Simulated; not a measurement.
# RbDyCs2F5, PBE: a self-consistent calculation at fixed positions

Program: an electronic-structure code (development build), plane waves with its own PAW datasets. The cell is a crystal's, with a point defect. It was generated, and needn't be a real material.

## Input

Lengths are in Å, energies in eV and positions fractional. Keys for the starting density, mixing and convergence are left out.

```yaml
crystal:
  lattice:
    - [0.087217, 4.840781, 4.790074]
    - [4.9573, -0.00017, 4.877462]
    - [5.005915, 4.976784, -0.048786]
  atoms:
    - { symbol: Rb, position: [0.499538, 0.504009, 0.499147] }
    - { symbol: Dy, position: [0.000491, 0.997176, 0.005923] }
    - { symbol: Cs, position: [0.255935, 0.245304, 0.26337] }
    - { symbol: Cs, position: [0.748372, 0.741045, 0.76792] }
    - { symbol: F, position: [0.807399, 0.219183, 0.211318] }
    - { symbol: F, position: [0.223473, 0.777926, 0.774298] }
    - { symbol: F, position: [0.776156, 0.223167, 0.767265] }
    - { symbol: F, position: [0.213159, 0.239999, 0.783687] }
    - { symbol: F, position: [0.777432, 0.771364, 0.221236] }
kpoints:
  mp_grid: { grid: [3, 3, 3], shift: [0.0, 0.5, 0.0] }
magnetization:
  spin_polarized: false
scf:
  occupations: { method: fermi_dirac }
hamiltonian:
  pseudopotentials: { kind: paw }
  xc: pbe
total_charge: 1
basis:
  ecutwfc: 420
```

## Result

- Free energy: -29270.5631 eV per cell, -3252.2848 eV per atom (its zero depends on the PAW datasets)
- Energy extrapolated to zero smearing: -29270.1512 eV per cell
- Valence electrons: 81
- k-points at the start of the run: 14
- Spin: not polarised

Electrons near each atom are the smooth valence density's integral over a sphere (radii in Å: Rb 1.40, Dy 1.40, Cs 1.40, F 0.96). The spheres may overlap, only waves up to 11 Å⁻¹ are summed, and the values aren't ionic charges.

| Atom | Electrons |
|---|---|
| Rb 1 | 7.48 |
| Dy 2 | 17.88 |
| Cs 3 | 6.65 |
| Cs 4 | 6.65 |
| F 5 | 6.68 |
| F 6 | 6.66 |
| F 7 | 6.66 |
| F 8 | 6.67 |
| F 9 | 6.68 |

Long-wave Fourier components of the smooth valence density, as its integral over the cell times exp(-iG·r), in electrons:

| h k l | d, Å | Re | Im |
|---|---|---|---|
| 0 0 1 | 5.749 | 16.0 | 6.29 |
| 0 1 0 | 5.675 | 14.6 | -6.35 |
| 1 1 1 | 5.672 | 13.8 | 6.48 |
| 1 0 0 | 5.540 | 16.8 | 6.41 |
| 0 1 1 | 4.936 | 18.5 | -0.74 |
| 1 0 1 | 4.906 | 31.3 | 1.99 |
| 1 1 0 | 4.857 | 18.1 | -1.29 |
| 1 1 2 | 3.529 | 21.5 | -1.36 |
| 0 1 -1 | 3.501 | 21.4 | -0.17 |
| 1 2 1 | 3.477 | 9.38 | 0.96 |
| 1 0 -1 | 3.447 | 10.7 | 1.79 |
| 1 -1 0 | 3.433 | 21.9 | 3.30 |
| 2 1 1 | 3.404 | 20.7 | -1.15 |
| 1 0 2 | 3.001 | 9.91 | -6.38 |

This state isn't known to be the ground state.
